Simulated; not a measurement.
# Pr2Ir4, PBE +U: a self-consistent calculation at fixed positions

Program: an electronic-structure code (development build), plane waves with its own PAW datasets. The cell matches entry 1523725 of the Crystallography Open Database, at 1.050 times its volume per atom.

## Input

Lengths are in Å, energies in eV and positions fractional. Keys for the starting density, mixing and convergence are left out.

```yaml
crystal:
  lattice:
    - [0.0, 3.87250761, 3.87250761]
    - [3.87250761, 0.0, 3.87250761]
    - [3.87250761, 3.87250761, 0.0]
  atoms:
    - { symbol: Pr, position: [0.0, 0.0, 0.0] }
    - { symbol: Pr, position: [0.25, 0.25, 0.25] }
    - { symbol: Ir, position: [0.625, 0.625, 0.625] }
    - { symbol: Ir, position: [0.125, 0.625, 0.625] }
    - { symbol: Ir, position: [0.625, 0.625, 0.125] }
    - { symbol: Ir, position: [0.625, 0.125, 0.625] }
kpoints:
  mp_grid: { grid: [4, 4, 4], shift: [0.0, 0.0, 0.0] }
magnetization:
  spin_polarized: true
scf:
  occupations: { method: fermi_dirac, width: 0.102 }
hamiltonian:
  pseudopotentials: { kind: paw }
  xc: pbe
  hubbard:
    projectors: all-electron-ortho-atomic
    sites:
      - { species: Ir, l: d, u: 3.39, j: 0.73 }
      - { species: Pr, l: f, u: 4.41, j: 0.5 }
basis:
  ecutwfc: 420
```

## Result

- Free energy: -61605.3382 eV per cell, -10267.5564 eV per atom (its zero depends on the PAW datasets)
- Energy extrapolated to zero smearing: -61605.2786 eV per cell
- Valence electrons: 94
- k-points at the start of the run: 36 (the crystal's symmetry wasn't imposed)
- Spin: collinear
- Total spin moment of the cell: about 3.9 μB

Electrons near each atom are the smooth valence density's integral over a sphere (radii in Å: Pr 1.40, Ir 1.40). The spheres may overlap, only waves up to 11 Å⁻¹ are summed, and the values aren't ionic charges. The spin moments are the program's own, from other spheres that don't overlap.

| Atom | Electrons | Spin moment, μB |
|---|---|---|
| Pr 1 | 10.45 | 2.03 |
| Pr 2 | 10.45 | 2.03 |
| Ir 3 | 16.06 | -0.07 |
| Ir 4 | 16.06 | -0.07 |
| Ir 5 | 16.05 | -0.08 |
| Ir 6 | 16.05 | -0.08 |

Long-wave Fourier components of the smooth valence density, as its integral over the cell times exp(-iG·r), in electrons:

| h k l | d, Å | Re | Im |
|---|---|---|---|
| 0 0 1 | 4.472 | -10.2 | 10.2 |
| 0 1 0 | 4.472 | -10.2 | 10.2 |
| 1 0 0 | 4.472 | -10.2 | 10.2 |
| 1 1 1 | 4.472 | -10.2 | -10.2 |
| 1 2 1 | 2.738 | 9.52 | 0.00 |
| 2 1 1 | 2.738 | 9.51 | 0.00 |
| 0 1 -1 | 2.738 | 9.53 | -0.01 |
| 1 0 -1 | 2.738 | 9.52 | 0.00 |
| 1 1 2 | 2.738 | 9.52 | 0.00 |
| 1 -1 0 | 2.738 | 9.52 | 0.00 |
| 1 2 2 | 2.335 | 14.0 | -14.0 |
| 2 1 2 | 2.335 | 14.0 | -14.0 |
| 0 1 2 | 2.335 | 14.1 | 14.0 |
| 0 2 1 | 2.335 | 14.0 | 14.1 |

This state isn't known to be the ground state. An open f shell has many self-consistent states, and a run often ends in a higher one.
